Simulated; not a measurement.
# Cs4Ge2C4, r2SCAN: a self-consistent calculation at fixed positions

Program: an electronic-structure code (development build), plane waves with its own PAW datasets. The cell is a known structure type with other elements put in, at an estimated volume. It was generated, and needn't be a real material.

## Input

Lengths are in Å, energies in eV and positions fractional. Keys for the starting density, mixing and convergence are left out.

```yaml
crystal:
  lattice:
    - [0.0, 0.0, 6.331449]
    - [6.673381, -3.520861, 3.165724]
    - [6.673381, 3.520861, -3.165724]
  atoms:
    - { symbol: Cs, position: [0.34, 0.0129, 0.6929] }
    - { symbol: Cs, position: [0.66, 0.9871, 0.3071] }
    - { symbol: Cs, position: [0.16, 0.6929, 0.0129] }
    - { symbol: Cs, position: [0.84, 0.3071, 0.9871] }
    - { symbol: Ge, position: [0.25, 0.5, 0.5] }
    - { symbol: Ge, position: [0.75, 0.5, 0.5] }
    - { symbol: C, position: [0.3252, 0.773, 0.4234] }
    - { symbol: C, position: [0.6748, 0.227, 0.5766] }
    - { symbol: C, position: [0.1748, 0.4234, 0.773] }
    - { symbol: C, position: [0.8252, 0.5766, 0.227] }
kpoints:
  mp_grid: { grid: [4, 3, 3], shift: [0.0, 0.5, 0.5] }
magnetization:
  spin_polarized: false
scf:
  occupations: { method: gaussian, width: 0.2053 }
  lower_state_search: "off"
hamiltonian:
  pseudopotentials: { kind: paw }
  xc: r2scan
basis:
  ecutwfc: 500
```

## Result

- Free energy: -32342.1704 eV per cell, -3234.2170 eV per atom (its zero depends on the PAW datasets)
- Energy extrapolated to zero smearing: -32342.0522 eV per cell
- Valence electrons: 80
- k-points at the start of the run: 14
- Spin: not polarised

Electrons near each atom are the smooth valence density's integral over a sphere (radii in Å: Cs 1.40, Ge 1.40, C 1.06). The spheres may overlap, only waves up to 11 Å⁻¹ are summed, and the values aren't ionic charges.

| Atom | Electrons |
|---|---|
| Cs 1 | 6.69 |
| Cs 2 | 6.69 |
| Cs 3 | 6.69 |
| Cs 4 | 6.69 |
| Ge 5 | 12.74 |
| Ge 6 | 12.74 |
| C 7 | 3.22 |
| C 8 | 3.22 |
| C 9 | 3.22 |
| C 10 | 3.22 |

Long-wave Fourier components of the smooth valence density, as its integral over the cell times exp(-iG·r), in electrons:

| h k l | d, Å | Re | Im |
|---|---|---|---|
| 0 1 1 | 6.673 | 22.8 | 0.00 |
| 0 0 1 | 6.228 | -22.0 | 0.00 |
| 0 1 0 | 6.228 | -22.0 | 0.00 |
| 1 0 -2 | 3.847 | 4.36 | 0.00 |
| 1 1 1 | 3.847 | 4.36 | 0.00 |
| 1 -1 -1 | 3.847 | -4.36 | 0.00 |
| 1 2 0 | 3.847 | -4.36 | 0.00 |
| 0 1 2 | 3.761 | -28.6 | 0.00 |
| 0 2 1 | 3.761 | -28.6 | 0.00 |
| 0 1 -1 | 3.521 | 7.51 | 0.00 |
| 0 2 2 | 3.337 | -0.31 | 0.00 |
| 2 1 -1 | 3.166 | 3.34 | 0.00 |
| 0 0 2 | 3.114 | 19.1 | 0.00 |
| 0 2 0 | 3.114 | 19.1 | 0.00 |

This state isn't known to be the ground state.
